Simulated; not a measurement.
# Sn6Pt3, PBE: a self-consistent calculation at fixed positions

Program: an electronic-structure code (development build), plane waves with its own PAW datasets. The cell is a crystal's, with a point defect. It was generated, and needn't be a real material.

## Input

Lengths are in Å, energies in eV and positions fractional. Keys for the starting density, mixing and convergence are left out.

```yaml
crystal:
  lattice:
    - [2.188146, 3.818008, -0.019368]
    - [-2.194258, 3.821537, -0.035218]
    - [0.047397, -0.09424, 13.279987]
  atoms:
    - { symbol: Sn, position: [0.009827, 0.997413, 0.25102] }
    - { symbol: Sn, position: [0.994325, 0.995807, 0.750157] }
    - { symbol: Pt, position: [0.334656, 0.335421, 0.139331] }
    - { symbol: Pt, position: [0.673698, 0.664134, 0.642468] }
    - { symbol: Pt, position: [0.345951, 0.33776, 0.357331] }
    - { symbol: Sn, position: [0.346051, 0.33242, 0.927134] }
    - { symbol: Sn, position: [0.679375, 0.659698, 0.429318] }
    - { symbol: Sn, position: [0.332386, 0.333927, 0.569808] }
    - { symbol: Sn, position: [0.675411, 0.663904, 0.07161] }
kpoints:
  mp_grid: { grid: [5, 5, 2], shift: [0.0, 0.5, 0.0] }
magnetization:
  spin_polarized: false
scf:
  occupations: { method: fermi_dirac }
  lower_state_search: "off"
hamiltonian:
  pseudopotentials: { kind: paw }
  xc: pbe
basis:
  ecutwfc: 420
```

## Result

- Free energy: -73717.4461 eV per cell, -8190.8273 eV per atom (its zero depends on the PAW datasets)
- Energy extrapolated to zero smearing: -73717.3852 eV per cell
- Valence electrons: 138
- k-points at the start of the run: 26
- Spin: not polarised

Electrons near each atom are the smooth valence density's integral over a sphere (radii in Å: Sn 1.40, Pt 1.40). The spheres may overlap, only waves up to 11 Å⁻¹ are summed, and the values aren't ionic charges.

| Atom | Electrons |
|---|---|
| Sn 1 | 12.17 |
| Sn 2 | 12.08 |
| Pt 3 | 17.06 |
| Pt 4 | 17.02 |
| Pt 5 | 17.06 |
| Sn 6 | 12.09 |
| Sn 7 | 12.31 |
| Sn 8 | 12.31 |
| Sn 9 | 12.29 |

Long-wave Fourier components of the smooth valence density, as its integral over the cell times exp(-iG·r), in electrons:

| h k l | d, Å | Re | Im |
|---|---|---|---|
| 0 0 1 | 13.279 | -10.9 | -13.4 |
| 0 0 2 | 6.639 | -3.84 | -15.5 |
| 0 0 3 | 4.426 | 12.5 | -6.97 |
| 1 1 0 | 3.820 | -18.5 | 13.1 |
| 0 1 0 | 3.804 | -20.7 | -11.0 |
| 1 0 0 | 3.799 | -19.5 | -9.60 |
| 1 1 -1 | 3.685 | -6.98 | 2.91 |
| 0 1 -1 | 3.670 | 15.8 | -12.2 |
| 1 1 1 | 3.657 | 15.0 | 10.9 |
| 1 0 -1 | 3.653 | 15.3 | -12.4 |
| 1 0 1 | 3.651 | -8.85 | -1.94 |
| 0 1 1 | 3.644 | -7.08 | -1.61 |
| 1 1 -2 | 3.331 | -14.6 | -9.39 |
| 0 0 4 | 3.320 | -22.7 | 3.66 |

This state isn't known to be the ground state.
